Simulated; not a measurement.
# Cd4Rb4Cu2, r2SCAN: a self-consistent calculation at fixed positions

Program: an electronic-structure code (development build), plane waves with its own PAW datasets. The cell is a known structure type with other elements put in, at an estimated volume. It was generated, and needn't be a real material.

## Input

Lengths are in Å, energies in eV and positions fractional. Keys for the starting density, mixing and convergence are left out.

```yaml
crystal:
  lattice:
    - [0.0, 0.0, 6.41644]
    - [7.256336, 0.0, 0.0]
    - [3.628168, 6.696745, -3.20822]
  atoms:
    - { symbol: Cd, position: [0.8996, 0.2877, 0.7992] }
    - { symbol: Cd, position: [0.1004, 0.7123, 0.2008] }
    - { symbol: Cd, position: [0.6004, 0.0869, 0.2008] }
    - { symbol: Cd, position: [0.3996, 0.9131, 0.7992] }
    - { symbol: Rb, position: [0.14885, 0.19605, 0.2977] }
    - { symbol: Rb, position: [0.85115, 0.80395, 0.7023] }
    - { symbol: Rb, position: [0.35115, 0.49375, 0.7023] }
    - { symbol: Rb, position: [0.64885, 0.50625, 0.2977] }
    - { symbol: Cu, position: [0.25, 0.0, 0.0] }
    - { symbol: Cu, position: [0.75, 0.0, 0.0] }
kpoints:
  mp_grid: { grid: [3, 3, 3], shift: [0.0, 0.0, 0.0] }
magnetization:
  spin_polarized: false
scf:
  occupations: { method: fermi_dirac }
  lower_state_search: "off"
hamiltonian:
  pseudopotentials: { kind: paw }
  xc: r2scan
basis:
  ecutwfc: 500
```

## Result

- Free energy: -59444.6819 eV per cell, -5944.4682 eV per atom (its zero depends on the PAW datasets)
- Energy extrapolated to zero smearing: -59444.6026 eV per cell
- Valence electrons: 154
- k-points at the start of the run: 8
- Spin: not polarised

Electrons near each atom are the smooth valence density's integral over a sphere (radii in Å: Cd 1.40, Rb 1.40, Cu 1.40). The spheres may overlap, only waves up to 11 Å⁻¹ are summed, and the values aren't ionic charges.

| Atom | Electrons |
|---|---|
| Cd 1 | 18.87 |
| Cd 2 | 18.87 |
| Cd 3 | 18.87 |
| Cd 4 | 18.87 |
| Rb 5 | 7.50 |
| Rb 6 | 7.50 |
| Rb 7 | 7.50 |
| Rb 8 | 7.50 |
| Cu 9 | 18.63 |
| Cu 10 | 18.63 |

Long-wave Fourier components of the smooth valence density, as its integral over the cell times exp(-iG·r), in electrons:

| h k l | d, Å | Re | Im |
|---|---|---|---|
| 0 0 1 | 6.697 | 49.4 | 0.00 |
| 0 1 0 | 6.380 | 48.5 | 0.00 |
| 0 1 1 | 6.380 | 48.5 | 0.00 |
| 1 1 1 | 3.905 | 37.8 | 0.00 |
| 1 1 -1 | 3.905 | -37.8 | 0.00 |
| 1 -1 0 | 3.905 | -37.8 | 0.00 |
| 1 -1 -2 | 3.905 | 37.8 | 0.00 |
| 0 1 2 | 3.802 | 35.9 | 0.00 |
| 0 1 -1 | 3.802 | 35.9 | 0.00 |
| 0 2 1 | 3.628 | -18.9 | 0.00 |
| 0 0 2 | 3.348 | -32.4 | 0.00 |
| 2 0 -1 | 3.208 | 44.1 | 0.00 |
| 0 2 0 | 3.190 | 20.0 | 0.00 |
| 0 2 2 | 3.190 | 20.0 | 0.00 |

This state isn't known to be the ground state.
